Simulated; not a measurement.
# Sn2Zr6, r2SCAN: a self-consistent calculation at fixed positions

Program: an electronic-structure code (development build), plane waves with its own PAW datasets. The cell is a known structure type with other elements put in, at an estimated volume, with no exact symmetry. It was generated, and needn't be a real material.

## Input

Lengths are in Å, energies in eV and positions fractional. Keys for the starting density, mixing and convergence are left out.

```yaml
crystal:
  lattice:
    - [5.95041136, -0.03389669, -0.08195147]
    - [-0.03389669, 5.76614742, 0.0298263]
    - [-0.08195147, 0.0298263, 5.85747136]
  atoms:
    - { symbol: Sn, position: [0.051664, 0.997358, 0.086099] }
    - { symbol: Sn, position: [0.46973, 0.496111, 0.486584] }
    - { symbol: Zr, position: [0.253417, 0.004596, 0.467755] }
    - { symbol: Zr, position: [0.548671, 0.780233, 0.018039] }
    - { symbol: Zr, position: [0.758128, 0.015261, 0.475261] }
    - { symbol: Zr, position: [0.446569, 0.270748, 0.980622] }
    - { symbol: Zr, position: [0.047091, 0.485079, 0.690823] }
    - { symbol: Zr, position: [0.974603, 0.445901, 0.213814] }
kpoints:
  mp_grid: { grid: [3, 3, 3], shift: [0.5, 0.5, 0.5] }
magnetization:
  spin_polarized: false
scf:
  occupations: { method: fermi_dirac }
  lower_state_search: "off"
hamiltonian:
  pseudopotentials: { kind: paw }
  xc: r2scan
basis:
  ecutwfc: 500
```

## Result

- Free energy: -37247.2477 eV per cell, -4655.9060 eV per atom (its zero depends on the PAW datasets)
- Energy extrapolated to zero smearing: -37247.0799 eV per cell
- Valence electrons: 100
- k-points at the start of the run: 14
- Spin: not polarised

Electrons near each atom are the smooth valence density's integral over a sphere (radii in Å: Sn 1.40, Zr 1.40). The spheres may overlap, only waves up to 11 Å⁻¹ are summed, and the values aren't ionic charges.

| Atom | Electrons |
|---|---|
| Sn 1 | 12.57 |
| Sn 2 | 12.35 |
| Zr 3 | 10.13 |
| Zr 4 | 9.91 |
| Zr 5 | 9.96 |
| Zr 6 | 10.00 |
| Zr 7 | 9.98 |
| Zr 8 | 10.04 |

Long-wave Fourier components of the smooth valence density, as its integral over the cell times exp(-iG·r), in electrons:

| h k l | d, Å | Re | Im |
|---|---|---|---|
| 1 0 0 | 5.948 | 0.36 | -7.75 |
| 0 0 1 | 5.856 | -2.82 | -11.0 |
| 0 1 0 | 5.766 | 1.16 | -5.61 |
| 1 0 -1 | 4.232 | 0.15 | 4.91 |
| 1 -1 0 | 4.164 | 8.81 | 3.55 |
| 0 1 1 | 4.129 | 4.80 | -6.75 |
| 1 1 0 | 4.117 | 0.24 | -2.48 |
| 1 0 1 | 4.116 | 3.84 | -4.83 |
| 0 1 -1 | 4.088 | 5.08 | 8.63 |
| 1 -1 -1 | 3.437 | 4.68 | -0.02 |
| 1 1 -1 | 3.387 | 1.94 | 0.66 |
| 1 -1 1 | 3.352 | 1.70 | -8.19 |
| 1 1 1 | 3.349 | -12.9 | -10.1 |
| 2 0 0 | 2.974 | 22.3 | -2.23 |

This state isn't known to be the ground state.
